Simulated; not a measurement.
# In8Pt2Yb2, PBE: a self-consistent calculation at fixed positions

Program: an electronic-structure code (development build), plane waves with its own PAW datasets. The cell is strained, with displaced atoms. It was generated, and needn't be a real material.

## Input

Lengths are in Å, energies in eV and positions fractional. Keys for the starting density, mixing and convergence are left out.

```yaml
crystal:
  lattice:
    - [4.348523, 0.002257, -0.010361]
    - [2.17006, -8.111025, 0.001551]
    - [0.017519, 0.006114, -7.347363]
  atoms:
    - { symbol: In, position: [0.49101, 0.998221, 0.00019] }
    - { symbol: In, position: [0.505642, 0.002038, 0.498905] }
    - { symbol: Pt, position: [0.772496, 0.4495, 0.758489] }
    - { symbol: Pt, position: [0.241102, 0.540154, 0.248528] }
    - { symbol: In, position: [0.312643, 0.356945, 0.945854] }
    - { symbol: In, position: [0.676849, 0.632004, 0.438431] }
    - { symbol: In, position: [0.680381, 0.633167, 0.051758] }
    - { symbol: In, position: [0.316764, 0.371089, 0.546936] }
    - { symbol: Yb, position: [0.12878, 0.740778, 0.744026] }
    - { symbol: Yb, position: [0.871242, 0.260821, 0.239397] }
    - { symbol: In, position: [0.921516, 0.130038, 0.743779] }
    - { symbol: In, position: [0.049386, 0.881662, 0.254637] }
kpoints:
  mp_grid: { grid: [4, 3, 3], shift: [0.5, 0.0, 0.5] }
magnetization:
  spin_polarized: false
scf:
  occupations: { method: fermi_dirac }
  lower_state_search: "off"
hamiltonian:
  pseudopotentials: { kind: paw }
  xc: pbe
basis:
  ecutwfc: 420
```

## Result

- Free energy: -97423.4985 eV per cell, -8118.6249 eV per atom (its zero depends on the PAW datasets)
- Energy extrapolated to zero smearing: -97423.3747 eV per cell
- Valence electrons: 188
- k-points at the start of the run: 18
- Spin: not polarised

Electrons near each atom are the smooth valence density's integral over a sphere (radii in Å: In 1.40, Pt 1.40, Yb 1.40). The spheres may overlap, only waves up to 11 Å⁻¹ are summed, and the values aren't ionic charges.

| Atom | Electrons |
|---|---|
| In 1 | 11.51 |
| In 2 | 11.52 |
| Pt 3 | 17.24 |
| Pt 4 | 17.25 |
| In 5 | 11.72 |
| In 6 | 11.69 |
| In 7 | 11.71 |
| In 8 | 11.70 |
| Yb 9 | 22.03 |
| Yb 10 | 22.06 |
| In 11 | 11.61 |
| In 12 | 11.56 |

Long-wave Fourier components of the smooth valence density, as its integral over the cell times exp(-iG·r), in electrons:

| h k l | d, Å | Re | Im |
|---|---|---|---|
| 0 1 0 | 8.112 | -25.8 | -1.99 |
| 0 0 1 | 7.347 | 0.97 | -0.94 |
| 0 1 -1 | 5.450 | 6.56 | -2.83 |
| 0 1 1 | 5.441 | -8.18 | -1.79 |
| 1 0 0 | 4.201 | 11.8 | 0.96 |
| 1 1 0 | 4.199 | 14.4 | 0.07 |
| 0 2 0 | 4.056 | -0.22 | 1.66 |
| 0 0 2 | 3.674 | -34.2 | -1.29 |
| 1 0 1 | 3.655 | 4.90 | 2.36 |
| 1 1 1 | 3.652 | -6.88 | -3.38 |
| 1 0 -1 | 3.639 | -4.38 | 0.27 |
| 1 1 -1 | 3.639 | 4.57 | -3.79 |
| 0 2 -1 | 3.553 | 1.53 | 3.10 |
| 0 2 1 | 3.548 | -4.41 | -1.90 |

This state isn't known to be the ground state.
